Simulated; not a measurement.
# SnHfPd, PBE +U with spin-orbit coupling: a self-consistent calculation at fixed positions

Program: an electronic-structure code (development build), plane waves with its own PAW datasets. The cell matches entry 1527754 of the Crystallography Open Database, at 1.030 times its volume per atom.

## Input

Lengths are in Å, energies in eV and positions fractional. Keys for the starting density, mixing and convergence are left out.

```yaml
crystal:
  lattice:
    - [0.0, 3.18044129, 3.18044129]
    - [3.18044129, 0.0, 3.18044129]
    - [3.18044129, 3.18044129, 0.0]
  atoms:
    - { symbol: Sn, position: [0.5, 0.5, 0.5] }
    - { symbol: Hf, position: [0.0, 0.0, 0.0] }
    - { symbol: Pd, position: [0.25, 0.25, 0.25], spin: 1, spin_axis: [0.70711, 0.70711, 0.0] }
kpoints:
  mp_grid: { grid: [5, 5, 5], shift: [0.0, 0.0, 0.0] }
magnetization:
  noncollinear: true
  spin_orbit: true
scf:
  occupations: { method: gaussian, width: 0.1531 }
hamiltonian:
  pseudopotentials: { kind: paw_fr }
  xc: pbe
  hubbard:
    projectors: all-electron-ortho-atomic
    sites: [{ species: Pd, l: d, u_eff: 1.62 }]
basis:
  ecutwfc: 420
```

## Result

- Free energy: -28742.7761 eV per cell, -9580.9254 eV per atom (its zero depends on the PAW datasets)
- Energy extrapolated to zero smearing: -28742.7754 eV per cell
- Valence electrons: 58
- k-points at the start of the run: 45
- Spin: spinor wavefunctions, with every site's spin moment under 0.01 μB

Electrons near each atom are the smooth valence density's integral over a sphere (radii in Å: Sn 1.40, Hf 1.40, Pd 1.40). The spheres may overlap, only waves up to 11 Å⁻¹ are summed, and the values aren't ionic charges.

| Atom | Electrons |
|---|---|
| Sn 1 | 12.42 |
| Hf 2 | 23.86 |
| Pd 3 | 17.62 |

Eigenvalues of the Hubbard occupation matrices (spin and orbital together):

- Pd 3 4d: 0.90 0.90 0.92 0.92 0.92 0.92 0.94 0.94 0.94 0.94

Long-wave Fourier components of the smooth valence density, as its integral over the cell times exp(-iG·r), in electrons:

| h k l | d, Å | Re | Im |
|---|---|---|---|
| 0 1 0 | 3.672 | 9.90 | -13.4 |
| 1 0 0 | 3.672 | 9.90 | -13.4 |
| 0 0 1 | 3.672 | 9.90 | -13.4 |
| 1 1 1 | 3.672 | 9.90 | 13.4 |
| 0 1 1 | 3.180 | 14.3 | 0.00 |
| 1 0 1 | 3.180 | 14.3 | 0.00 |
| 1 1 0 | 3.180 | 14.3 | 0.00 |
| 0 1 -1 | 2.249 | 28.4 | 0.00 |
| 1 0 -1 | 2.249 | 28.4 | 0.00 |
| 1 -1 0 | 2.249 | 28.4 | 0.00 |
| 1 1 2 | 2.249 | 28.4 | 0.00 |
| 1 2 1 | 2.249 | 28.4 | 0.00 |
| 2 1 1 | 2.249 | 28.4 | 0.00 |
| 0 2 1 | 1.918 | 6.66 | 6.78 |

This state isn't known to be the ground state.
